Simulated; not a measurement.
# Be4B2N4, Hartree-Fock: a self-consistent calculation at fixed positions

Program: an electronic-structure code (development build), plane waves with its own PAW datasets. The cell is a known structure type with other elements put in, at an estimated volume. It was generated, and needn't be a real material.

## Input

Lengths are in Å, energies in eV and positions fractional. Keys for the starting density, mixing and convergence are left out.

```yaml
crystal:
  lattice:
    - [-2.349847, 2.349847, 3.156606]
    - [2.349847, -2.349847, 3.156606]
    - [2.349847, 2.349847, -3.156606]
  atoms:
    - { symbol: Be, position: [0.872, 0.372, 0.244] }
    - { symbol: Be, position: [0.372, 0.128, 0.5] }
    - { symbol: Be, position: [0.128, 0.628, 0.756] }
    - { symbol: Be, position: [0.628, 0.872, 0.5] }
    - { symbol: B, position: [0.25, 0.25, 0.0] }
    - { symbol: B, position: [0.75, 0.75, 0.0] }
    - { symbol: "N", position: [0.333, 0.833, 0.166] }
    - { symbol: "N", position: [0.833, 0.667, 0.5] }
    - { symbol: "N", position: [0.667, 0.167, 0.834] }
    - { symbol: "N", position: [0.167, 0.333, 0.5] }
kpoints:
  mp_grid: { grid: [3, 3, 3], shift: [0, 0, 0] }
magnetization:
  spin_polarized: false
scf:
  occupations: { method: fermi_dirac }
hamiltonian:
  pseudopotentials: { kind: paw }
  xc: hf
basis:
  ecutwfc: 420
```

## Result

The hybrid ran on the mesh above. Its free energy and density were then corrected to a 5×5×5 mesh, by adding the change that a PBE run showed between the two meshes.

- Free energy: -2153.8283 eV per cell, -215.3828 eV per atom (its zero depends on the PAW datasets)
- Valence electrons: 34
- k-points at the start of the run: 6
- Spin: not polarised

Electrons near each atom are the smooth valence density's integral over a sphere (radii in Å: Be 1.31, B 1.15, N 1.02). The spheres may overlap, only waves up to 11 Å⁻¹ are summed, and the values aren't ionic charges.

| Atom | Electrons |
|---|---|
| Be 1 | 6.87 |
| Be 2 | 6.87 |
| Be 3 | 6.87 |
| Be 4 | 6.87 |
| B 5 | 1.90 |
| B 6 | 1.90 |
| N 7 | 5.53 |
| N 8 | 5.53 |
| N 9 | 5.53 |
| N 10 | 5.53 |

Long-wave Fourier components of the smooth valence density, as its integral over the cell times exp(-iG·r), in electrons:

| h k l | d, Å | Re | Im |
|---|---|---|---|
| 0 0 1 | 3.323 | -2.78 | 0.00 |
| 1 -1 0 | 3.323 | -2.78 | 0.00 |
| 1 1 -1 | 3.157 | 15.8 | 0.00 |
| 1 -1 1 | 2.350 | -4.63 | 0.00 |
| 1 -1 -1 | 2.350 | -4.63 | 0.00 |
| 0 2 -1 | 2.289 | -4.41 | 0.00 |
| 1 1 0 | 2.289 | -4.41 | 0.00 |
| 1 1 -2 | 2.289 | -4.41 | 0.00 |
| 2 0 -1 | 2.289 | -4.41 | 0.00 |
| 0 1 1 | 1.994 | 6.14 | 0.00 |
| 0 1 -2 | 1.994 | -6.14 | 0.00 |
| 1 0 1 | 1.994 | -6.14 | 0.00 |
| 1 0 -2 | 1.994 | 6.14 | 0.00 |
| 1 -2 0 | 1.994 | -6.14 | 0.00 |

This state isn't known to be the ground state.
